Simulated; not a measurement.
# YOs2Si2, a composed functional: a self-consistent calculation at fixed positions

Program: an electronic-structure code (development build), plane waves with its own PAW datasets. The cell matches entry 1538234 of the Crystallography Open Database, at 1.010 times its volume per atom.

## Input

Lengths are in Å, energies in eV and positions fractional. Keys for the starting density, mixing and convergence are left out.

```yaml
crystal:
  lattice:
    - [-2.07435411, 2.07435411, 4.86099308]
    - [2.07435411, -2.07435411, 4.86099308]
    - [2.07435411, 2.07435411, -4.86099308]
  atoms:
    - { symbol: "Y", position: [0.0, 0.0, 0.0] }
    - { symbol: Os, position: [0.75, 0.25, 0.5] }
    - { symbol: Os, position: [0.25, 0.75, 0.5] }
    - { symbol: Si, position: [0.375, 0.375, 0.0] }
    - { symbol: Si, position: [0.625, 0.625, 0.0] }
kpoints:
  mp_grid: { grid: [5, 5, 6], shift: [0.5, 0.5, 0.0] }
magnetization:
  spin_polarized: false
scf:
  occupations: { method: methfessel_paxton, width: 0.2441 }
  lower_state_search: "off"
hamiltonian:
  pseudopotentials: { kind: paw }
  xc: { exchange: r2scan, correlation: pbe }
basis:
  ecutwfc: 500
```

## Result

- Free energy: -27932.3022 eV per cell, -5586.4604 eV per atom (its zero depends on the PAW datasets)
- Energy extrapolated to zero smearing: -27932.3034 eV per cell
- Valence electrons: 51
- k-points at the start of the run: 48
- Spin: not polarised

Electrons near each atom are the smooth valence density's integral over a sphere (radii in Å: Y 1.40, Os 1.40, Si 1.40). The spheres may overlap, only waves up to 11 Å⁻¹ are summed, and the values aren't ionic charges.

| Atom | Electrons |
|---|---|
| Y 1 | 8.82 |
| Os 2 | 15.15 |
| Os 3 | 15.15 |
| Si 4 | 4.13 |
| Si 5 | 4.13 |

Long-wave Fourier components of the smooth valence density, as its integral over the cell times exp(-iG·r), in electrons:

| h k l | d, Å | Re | Im |
|---|---|---|---|
| 1 1 -1 | 4.861 | -17.8 | 0.00 |
| 0 1 0 | 3.816 | 4.03 | 0.00 |
| 0 1 -1 | 3.816 | 4.03 | 0.00 |
| 1 0 0 | 3.816 | 4.03 | 0.00 |
| 1 0 -1 | 3.816 | 4.03 | 0.00 |
| 0 0 1 | 2.934 | -10.7 | 0.00 |
| 1 -1 0 | 2.934 | -10.7 | 0.00 |
| 1 2 -2 | 2.554 | 5.12 | 0.00 |
| 1 2 -1 | 2.554 | 5.12 | 0.00 |
| 2 1 -2 | 2.554 | 5.12 | 0.00 |
| 2 1 -1 | 2.554 | 5.12 | 0.00 |
| 0 2 -1 | 2.512 | 18.9 | 0.00 |
| 1 1 0 | 2.512 | 18.9 | 0.00 |
| 1 1 -2 | 2.512 | 18.9 | 0.00 |

This state isn't known to be the ground state.
